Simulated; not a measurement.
# Y2Sn2Al2, PBE: a self-consistent calculation at fixed positions

Program: an electronic-structure code (development build), plane waves with its own PAW datasets. The cell is a known structure type with other elements put in, then strained and with its atoms displaced. It was generated, and needn't be a real material.

## Input

Lengths are in Å, energies in eV and positions fractional. Keys for the starting density, mixing and convergence are left out.

```yaml
crystal:
  lattice:
    - [4.211608, 0.024732, 0.023169]
    - [2.073924, -5.503174, -0.026862]
    - [-0.033109, -0.042623, -6.019145]
  atoms:
    - { symbol: "Y", position: [0.274192, 0.388972, 0.686921] }
    - { symbol: "Y", position: [0.667389, 0.691506, 0.257988] }
    - { symbol: Sn, position: [0.59112, 0.826103, 0.706818] }
    - { symbol: Sn, position: [0.412899, 0.200187, 0.315499] }
    - { symbol: Al, position: [0.978939, 0.02047, 0.031602] }
    - { symbol: Al, position: [0.000923, 0.029499, 0.472178] }
kpoints:
  mp_grid: { grid: [5, 3, 3], shift: [0.0, 0.0, 0.5] }
magnetization:
  spin_polarized: false
scf:
  occupations: { method: fermi_dirac }
  lower_state_search: "off"
hamiltonian:
  pseudopotentials: { kind: paw }
  xc: pbe
basis:
  ecutwfc: 420
```

## Result

- Free energy: -20820.2468 eV per cell, -3470.0411 eV per atom (its zero depends on the PAW datasets)
- Energy extrapolated to zero smearing: -20820.2059 eV per cell
- Valence electrons: 56
- k-points at the start of the run: 23
- Spin: not polarised

Electrons near each atom are the smooth valence density's integral over a sphere (radii in Å: Y 1.40, Sn 1.40, Al 1.40). The spheres may overlap, only waves up to 11 Å⁻¹ are summed, and the values aren't ionic charges.

| Atom | Electrons |
|---|---|
| Y 1 | 9.05 |
| Y 2 | 8.99 |
| Sn 3 | 12.50 |
| Sn 4 | 12.80 |
| Al 5 | 1.98 |
| Al 6 | 2.43 |

Long-wave Fourier components of the smooth valence density, as its integral over the cell times exp(-iG·r), in electrons:

| h k l | d, Å | Re | Im |
|---|---|---|---|
| 0 0 1 | 6.018 | -11.9 | -0.86 |
| 0 1 0 | 5.515 | 3.12 | 1.16 |
| 0 1 1 | 4.095 | -7.15 | 1.67 |
| 0 1 -1 | 4.038 | 6.58 | 4.24 |
| 1 0 0 | 3.949 | -19.1 | -0.49 |
| 1 1 0 | 3.919 | -21.8 | 1.89 |
| 1 0 -1 | 3.325 | 4.07 | 1.12 |
| 1 1 -1 | 3.292 | 5.58 | -2.03 |
| 1 0 1 | 3.279 | 6.88 | 4.18 |
| 1 1 1 | 3.276 | 6.63 | -3.32 |
| 0 0 2 | 3.009 | -20.5 | -1.44 |
| 1 -1 0 | 2.785 | 11.5 | 4.18 |
| 0 2 0 | 2.757 | -12.7 | 3.09 |
| 1 2 0 | 2.754 | 12.7 | -3.71 |

This state isn't known to be the ground state.
